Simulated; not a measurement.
# C3SeH8, PBE: a self-consistent calculation at fixed positions

Program: an electronic-structure code (development build), plane waves with its own PAW datasets. The system is an isolated atom, molecule or cluster in a periodic box.

## Input

Lengths are in Å, energies in eV and positions fractional. Keys for the starting density, mixing and convergence are left out.

```yaml
crystal:
  lattice:
    - [14.26602, 0.0, 0.0]
    - [0.0, 16.188177, 0.0]
    - [0.0, 0.0, 14.53011]
  atoms:
    - { symbol: C, position: [0.453654013, 0.410917297, 0.463010051] }
    - { symbol: C, position: [0.524409992, 0.412161392, 0.539328648] }
    - { symbol: Se, position: [0.594010291, 0.516469984, 0.534485435] }
    - { symbol: C, position: [0.486030121, 0.588470862, 0.557441756] }
    - { symbol: H, position: [0.418863071, 0.359200031, 0.456763865] }
    - { symbol: H, position: [0.497901002, 0.41458613, 0.398610702] }
    - { symbol: H, position: [0.405989709, 0.460301742, 0.461544046] }
    - { symbol: H, position: [0.486629864, 0.414610182, 0.601389298] }
    - { symbol: H, position: [0.580105498, 0.357783176, 0.533933147] }
    - { symbol: H, position: [0.503179348, 0.642216824, 0.598835593] }
    - { symbol: H, position: [0.457135173, 0.611744212, 0.494200671] }
    - { symbol: H, position: [0.426989623, 0.566713354, 0.588521213] }
kpoints:
  mp_grid: { grid: [1, 1, 1], shift: [0.0, 0.0, 0.0] }
magnetization:
  spin_polarized: false
scf:
  occupations: { method: gaussian, width: 0.0333 }
  lower_state_search: "off"
hamiltonian:
  pseudopotentials: { kind: paw }
  xc: pbe
basis:
  ecutwfc: 420
```

## Result

- Free energy: -6349.3390 eV per cell, -529.1116 eV per atom (its zero depends on the PAW datasets)
- Energy extrapolated to zero smearing: -6349.3390 eV per cell
- Valence electrons: 36
- k-points at the start of the run: 1
- Spin: not polarised

Electrons near each atom are the smooth valence density's integral over a sphere (radii in Å: C 1.06, Se 1.40, H 0.66). The spheres may overlap, only waves up to 11 Å⁻¹ are summed, and the values aren't ionic charges.

| Atom | Electrons |
|---|---|
| C 1 | 4.81 |
| C 2 | 4.43 |
| Se 3 | 15.27 |
| C 4 | 4.54 |
| H 5 | 1.03 |
| H 6 | 0.84 |
| H 7 | 0.93 |
| H 8 | 0.93 |
| H 9 | 0.76 |
| H 10 | 0.88 |
| H 11 | 0.90 |
| H 12 | 0.97 |

Long-wave Fourier components of the smooth valence density, as its integral over the cell times exp(-iG·r), in electrons:

| h k l | d, Å | Re | Im |
|---|---|---|---|
| 0 1 0 | 16.188 | -31.9 | -1.39 |
| 0 0 1 | 14.530 | -33.6 | 5.56 |
| 1 0 0 | 14.266 | -31.8 | 6.66 |
| 0 1 1 | 10.813 | 28.1 | -3.67 |
| 0 1 -1 | 10.813 | 31.5 | 6.39 |
| 1 1 0 | 10.703 | 27.1 | -5.40 |
| 1 -1 0 | 10.703 | 28.8 | -8.14 |
| 1 0 1 | 10.180 | 27.3 | -11.3 |
| 1 0 -1 | 10.180 | 31.9 | -1.55 |
| 1 1 1 | 8.617 | -21.5 | 9.90 |
| 1 1 -1 | 8.617 | -29.0 | 0.47 |
| 1 -1 1 | 8.617 | -26.4 | 11.9 |
| 1 -1 -1 | 8.617 | -27.5 | 3.83 |
| 0 2 0 | 8.094 | 21.7 | 1.58 |

This state isn't known to be the ground state.
